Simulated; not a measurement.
# O6PtNa2H6, PBE: a self-consistent calculation at fixed positions

Program: an electronic-structure code (development build), plane waves with its own PAW datasets. The cell is strained, with displaced atoms. It was generated, and needn't be a real material.

## Input

Lengths are in Å, energies in eV and positions fractional. Keys for the starting density, mixing and convergence are left out.

```yaml
crystal:
  lattice:
    - [2.895344, 5.010546, 0.003944]
    - [-2.889781, 5.007334, 0.00101]
    - [0.002393, 0.002332, 4.721049]
  atoms:
    - { symbol: O, position: [0.293343, 0.706179, 0.267067] }
    - { symbol: O, position: [0.989711, 0.291582, 0.253801] }
    - { symbol: O, position: [0.730542, 0.941678, 0.252414] }
    - { symbol: O, position: [0.684009, 0.296419, 0.737856] }
    - { symbol: O, position: [0.040064, 0.684521, 0.736447] }
    - { symbol: O, position: [0.290524, 0.015212, 0.717742] }
    - { symbol: Pt, position: [0.995007, 0.993002, 0.992363] }
    - { symbol: Na, position: [0.334086, 0.339685, 0.992219] }
    - { symbol: Na, position: [0.673815, 0.666265, 0.977468] }
    - { symbol: H, position: [0.32511, 0.822579, 0.400262] }
    - { symbol: H, position: [0.853988, 0.330513, 0.422239] }
    - { symbol: H, position: [0.797909, 0.849267, 0.395791] }
    - { symbol: H, position: [0.667442, 0.214707, 0.610399] }
    - { symbol: H, position: [0.161448, 0.639897, 0.578963] }
    - { symbol: H, position: [0.192947, 0.143916, 0.594864] }
kpoints:
  mp_grid: { grid: [4, 4, 4], shift: [0.0, 0.0, 0.5] }
magnetization:
  spin_polarized: false
scf:
  occupations: { method: fermi_dirac }
  lower_state_search: "off"
hamiltonian:
  pseudopotentials: { kind: paw }
  xc: pbe
basis:
  ecutwfc: 420
```

## Result

- Free energy: -18994.3498 eV per cell, -1266.2900 eV per atom (its zero depends on the PAW datasets)
- Energy extrapolated to zero smearing: -18994.3498 eV per cell
- Valence electrons: 78
- k-points at the start of the run: 32
- Spin: not polarised

Electrons near each atom are the smooth valence density's integral over a sphere (radii in Å: O 0.95, Pt 1.40, Na 1.40, H 0.66). The spheres may overlap, only waves up to 11 Å⁻¹ are summed, and the values aren't ionic charges.

| Atom | Electrons |
|---|---|
| O 1 | 5.76 |
| O 2 | 5.73 |
| O 3 | 5.95 |
| O 4 | 5.98 |
| O 5 | 5.85 |
| O 6 | 5.86 |
| Pt 7 | 16.95 |
| Na 8 | 8.47 |
| Na 9 | 8.43 |
| H 10 | 0.98 |
| H 11 | 0.86 |
| H 12 | 1.50 |
| H 13 | 1.63 |
| H 14 | 1.07 |
| H 15 | 1.30 |

Long-wave Fourier components of the smooth valence density, as its integral over the cell times exp(-iG·r), in electrons:

| h k l | d, Å | Re | Im |
|---|---|---|---|
| 1 0 0 | 5.012 | 12.7 | -0.53 |
| 1 1 0 | 5.009 | 11.9 | 1.75 |
| 0 1 0 | 5.007 | 10.9 | 1.89 |
| 0 0 1 | 4.721 | 23.3 | 2.05 |
| 1 0 1 | 3.439 | 6.44 | 0.18 |
| 1 1 1 | 3.437 | 2.59 | 2.69 |
| 0 1 -1 | 3.436 | 1.08 | 1.15 |
| 0 1 1 | 3.434 | 6.18 | -0.51 |
| 1 0 -1 | 3.434 | 2.85 | 3.19 |
| 1 1 -1 | 3.434 | 5.29 | 1.03 |
| 2 1 0 | 2.893 | 11.5 | -0.24 |
| 1 -1 0 | 2.893 | 11.5 | -0.20 |
| 1 2 0 | 2.891 | 7.44 | -1.67 |
| 2 0 0 | 2.506 | -5.14 | -0.48 |

This state isn't known to be the ground state.
